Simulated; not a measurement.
# Ag7Zn, a composed functional: a self-consistent calculation at fixed positions

Program: an electronic-structure code (development build), plane waves with its own PAW datasets. The cell is a crystal's, with a point defect. It was generated, and needn't be a real material.

## Input

Lengths are in Å, energies in eV and positions fractional. Keys for the starting density, mixing and convergence are left out.

```yaml
crystal:
  lattice:
    - [-2.127274, 4.441324, 2.274618]
    - [4.222497, 0.17257, 4.172044]
    - [2.28304, 4.424519, -2.085243]
  atoms:
    - { symbol: Ag, position: [0.01236, 0.983203, 0.994506] }
    - { symbol: Ag, position: [0.005326, 0.493436, 0.982965] }
    - { symbol: Ag, position: [0.488909, 0.487235, 0.507034] }
    - { symbol: Ag, position: [0.511245, 0.741043, 0.989844] }
    - { symbol: Ag, position: [0.498866, 0.003197, 0.49635] }
    - { symbol: Ag, position: [0.500623, 0.244404, 0.999388] }
    - { symbol: Zn, position: [0.008128, 0.259172, 0.501438] }
    - { symbol: Ag, position: [0.998847, 0.763248, 0.496499] }
kpoints:
  mp_grid: { grid: [4, 3, 4], shift: [0.0, 0.0, 0.5] }
magnetization:
  spin_polarized: false
scf:
  occupations: { method: gaussian, width: 0.2241 }
  lower_state_search: "off"
hamiltonian:
  pseudopotentials: { kind: paw }
  xc: { exchange: { rpbe: 0.44, pbe: 0.56 }, correlation: pbe }
basis:
  ecutwfc: 420
```

## Result

- Free energy: -56479.2265 eV per cell, -7059.9033 eV per atom (its zero depends on the PAW datasets)
- Energy extrapolated to zero smearing: -56479.1939 eV per cell
- Valence electrons: 145
- k-points at the start of the run: 24
- Spin: not polarised

Electrons near each atom are the smooth valence density's integral over a sphere (radii in Å: Ag 1.40, Zn 1.40). The spheres may overlap, only waves up to 11 Å⁻¹ are summed, and the values aren't ionic charges.

| Atom | Electrons |
|---|---|
| Ag 1 | 17.94 |
| Ag 2 | 17.93 |
| Ag 3 | 17.92 |
| Ag 4 | 17.93 |
| Ag 5 | 17.93 |
| Ag 6 | 17.94 |
| Zn 7 | 10.92 |
| Ag 8 | 17.92 |

Long-wave Fourier components of the smooth valence density, as its integral over the cell times exp(-iG·r), in electrons:

| h k l | d, Å | Re | Im |
|---|---|---|---|
| 0 1 0 | 5.928 | 0.41 | 5.54 |
| 1 0 0 | 5.093 | -5.92 | -2.26 |
| 0 0 1 | 5.065 | 5.82 | 3.48 |
| 1 0 1 | 4.427 | 5.56 | 1.59 |
| 0 1 1 | 3.934 | -1.46 | -4.99 |
| 1 1 0 | 3.908 | -0.76 | 7.95 |
| 1 -1 0 | 3.821 | 2.35 | -7.36 |
| 0 1 -1 | 3.773 | -0.61 | -0.64 |
| 1 1 1 | 3.648 | 0.67 | -7.17 |
| 1 -1 1 | 3.455 | -1.33 | 3.67 |
| 1 0 -1 | 3.100 | 4.19 | 0.39 |
| 0 2 0 | 2.964 | 4.02 | 5.90 |
| 1 -1 -1 | 2.761 | 0.97 | 2.84 |
| 1 1 -1 | 2.734 | -1.32 | -5.33 |

This state isn't known to be the ground state.
